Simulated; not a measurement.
# Cu2Ni3Sb4Cd3N, PBE: a self-consistent calculation at fixed positions

Program: an electronic-structure code (development build), plane waves with its own PAW datasets. The cell is a stack of two films. It was generated, and needn't be a real material.

## Input

Lengths are in Å, energies in eV and positions fractional. Keys for the starting density, mixing and convergence are left out.

```yaml
crystal:
  lattice:
    - [4.318309, -0.014903, -0.029505]
    - [0.016795, -4.810577, 0.002483]
    - [-0.083764, -0.006255, 12.529414]
  atoms:
    - { symbol: Cu, position: [0.717086, 0.199635, 0.14746], spin: 1.0 }
    - { symbol: Cu, position: [0.187172, 0.218256, 0.431531], spin: 1.0 }
    - { symbol: Ni, position: [0.707709, 0.721029, 0.140591], spin: 2.0 }
    - { symbol: Ni, position: [0.23659, 0.71852, 0.421177], spin: 2.0 }
    - { symbol: Sb, position: [0.193686, 0.464989, 0.049848] }
    - { symbol: Sb, position: [0.717234, 0.506097, 0.354385] }
    - { symbol: Sb, position: [0.205055, 0.898285, 0.244722] }
    - { symbol: Sb, position: [0.682519, 0.917128, 0.526758] }
    - { symbol: Ni, position: [0.5861, 0.337269, 0.688015], spin: 2.0 }
    - { symbol: Cd, position: [0.010554, 0.338674, 0.874383] }
    - { symbol: Cd, position: [0.523337, 0.855504, 0.875185] }
    - { symbol: Cd, position: [0.076336, 0.806288, 0.685309] }
    - { symbol: "N", position: [0.035114, 0.832703, 0.871221] }
kpoints:
  mp_grid: { grid: [4, 4, 2], shift: [0.5, 0.5, 0.0] }
magnetization:
  spin_polarized: true
scf:
  occupations: { method: cold, width: 0.0313 }
hamiltonian:
  pseudopotentials: { kind: paw }
  xc: pbe
basis:
  ecutwfc: 420
```

## Result

- Free energy: -81848.9188 eV per cell, -6296.0707 eV per atom (its zero depends on the PAW datasets)
- Energy extrapolated to zero smearing: -81848.9189 eV per cell
- Valence electrons: 217
- k-points at the start of the run: 16
- Spin: collinear, with every site's spin moment under 0.01 μB

Electrons near each atom are the smooth valence density's integral over a sphere (radii in Å: Cu 1.40, Ni 1.38, Sb 1.40, Cd 1.40, N 1.02). The spheres may overlap, only waves up to 11 Å⁻¹ are summed, and the values aren't ionic charges.

| Atom | Electrons |
|---|---|
| Cu 1 | 18.55 |
| Cu 2 | 18.60 |
| Ni 3 | 17.68 |
| Ni 4 | 18.05 |
| Sb 5 | 13.21 |
| Sb 6 | 13.19 |
| Sb 7 | 13.14 |
| Sb 8 | 13.11 |
| Ni 9 | 17.09 |
| Cd 10 | 18.86 |
| Cd 11 | 18.78 |
| Cd 12 | 18.72 |
| N 13 | 4.66 |

Long-wave Fourier components of the smooth valence density, as its integral over the cell times exp(-iG·r), in electrons:

| h k l | d, Å | Re | Im |
|---|---|---|---|
| 0 0 1 | 12.528 | -2.46 | -7.36 |
| 0 0 2 | 6.264 | -5.57 | 9.46 |
| 0 1 0 | 4.811 | 0.08 | 14.3 |
| 0 1 1 | 4.492 | -7.13 | -2.30 |
| 0 1 -1 | 4.489 | -10.3 | -8.80 |
| 1 0 0 | 4.318 | 5.61 | 1.25 |
| 0 0 3 | 4.176 | -25.4 | -27.4 |
| 1 0 -1 | 4.099 | -2.58 | 16.6 |
| 1 0 1 | 4.065 | 3.33 | 23.0 |
| 0 1 2 | 3.817 | -5.05 | -9.82 |
| 0 1 -2 | 3.813 | -2.79 | 0.09 |
| 1 0 -2 | 3.578 | -36.6 | -29.6 |
| 1 0 2 | 3.533 | 41.5 | -4.26 |
| 1 1 0 | 3.224 | 4.68 | -7.09 |

This state isn't known to be the ground state.
